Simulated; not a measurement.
# Nd4Rh8, PBE: a self-consistent calculation at fixed positions

Program: an electronic-structure code (development build), plane waves with its own PAW datasets. The cell is disordered. It was generated, and needn't be a real material.

## Input

Lengths are in Å, energies in eV and positions fractional. Keys for the starting density, mixing and convergence are left out.

```yaml
crystal:
  lattice:
    - [5.530096, -0.023724, 1.295362]
    - [0.644601, 6.644844, -0.63888]
    - [-0.302286, -0.523836, 6.194301]
  atoms:
    - { symbol: Nd, position: [0.122205, 0.386416, 0.284578] }
    - { symbol: Nd, position: [0.550963, 0.526962, 0.946404] }
    - { symbol: Nd, position: [0.911237, 0.783448, 0.62877] }
    - { symbol: Nd, position: [0.121924, 0.896685, 0.175491] }
    - { symbol: Rh, position: [0.472971, 0.920803, 0.543329] }
    - { symbol: Rh, position: [0.796438, 0.205121, 0.593446] }
    - { symbol: Rh, position: [0.451465, 0.11999, 0.953479] }
    - { symbol: Rh, position: [0.021337, 0.139449, 0.87992] }
    - { symbol: Rh, position: [0.321141, 0.271477, 0.62574] }
    - { symbol: Rh, position: [0.046855, 0.528388, 0.899624] }
    - { symbol: Rh, position: [0.677317, 0.252785, 0.239651] }
    - { symbol: Rh, position: [0.481294, 0.560075, 0.500473] }
kpoints:
  mp_grid: { grid: [3, 3, 3], shift: [0.0, 0.5, 0.5] }
magnetization:
  spin_polarized: false
scf:
  occupations: { method: fermi_dirac }
  lower_state_search: "off"
hamiltonian:
  pseudopotentials: { kind: paw }
  xc: pbe
basis:
  ecutwfc: 420
```

## Result

- Free energy: -80542.5953 eV per cell, -6711.8829 eV per atom (its zero depends on the PAW datasets)
- Energy extrapolated to zero smearing: -80541.6198 eV per cell
- Valence electrons: 192
- k-points at the start of the run: 14
- Spin: not polarised

Electrons near each atom are the smooth valence density's integral over a sphere (radii in Å: Nd 1.40, Rh 1.40). The spheres may overlap, only waves up to 11 Å⁻¹ are summed, and the values aren't ionic charges.

| Atom | Electrons |
|---|---|
| Nd 1 | 11.89 |
| Nd 2 | 11.76 |
| Nd 3 | 11.78 |
| Nd 4 | 11.72 |
| Rh 5 | 16.40 |
| Rh 6 | 16.46 |
| Rh 7 | 16.48 |
| Rh 8 | 16.61 |
| Rh 9 | 16.80 |
| Rh 10 | 16.49 |
| Rh 11 | 16.50 |
| Rh 12 | 16.53 |

Long-wave Fourier components of the smooth valence density, as the integral over the cell of the density times exp(-iG·r), in electrons:

| h k l | d, Å | Re | Im |
|---|---|---|---|
| 0 1 0 | 6.558 | -1.54 | -39.0 |
| 0 0 1 | 6.000 | -8.60 | 22.4 |
| 1 0 0 | 5.557 | -8.48 | -6.74 |
| 0 1 -1 | 4.943 | -2.60 | -11.6 |
| 1 0 1 | 4.546 | 24.5 | -4.85 |
| 1 1 0 | 4.475 | 5.01 | 5.74 |
| 0 1 1 | 4.044 | 0.88 | -3.45 |
| 1 -1 0 | 4.037 | -5.21 | -1.18 |
| 1 -1 1 | 3.856 | -10.5 | -4.74 |
| 1 0 -1 | 3.728 | 18.4 | -11.2 |
| 1 1 1 | 3.626 | -5.46 | -19.1 |
| 1 1 -1 | 3.550 | -5.75 | 16.8 |
| 0 2 0 | 3.279 | -4.85 | -12.9 |
| 0 2 -1 | 3.153 | -3.83 | -22.8 |

This state isn't known to be the ground state. Spin polarisation was switched off, and a magnetic state may lie much lower.
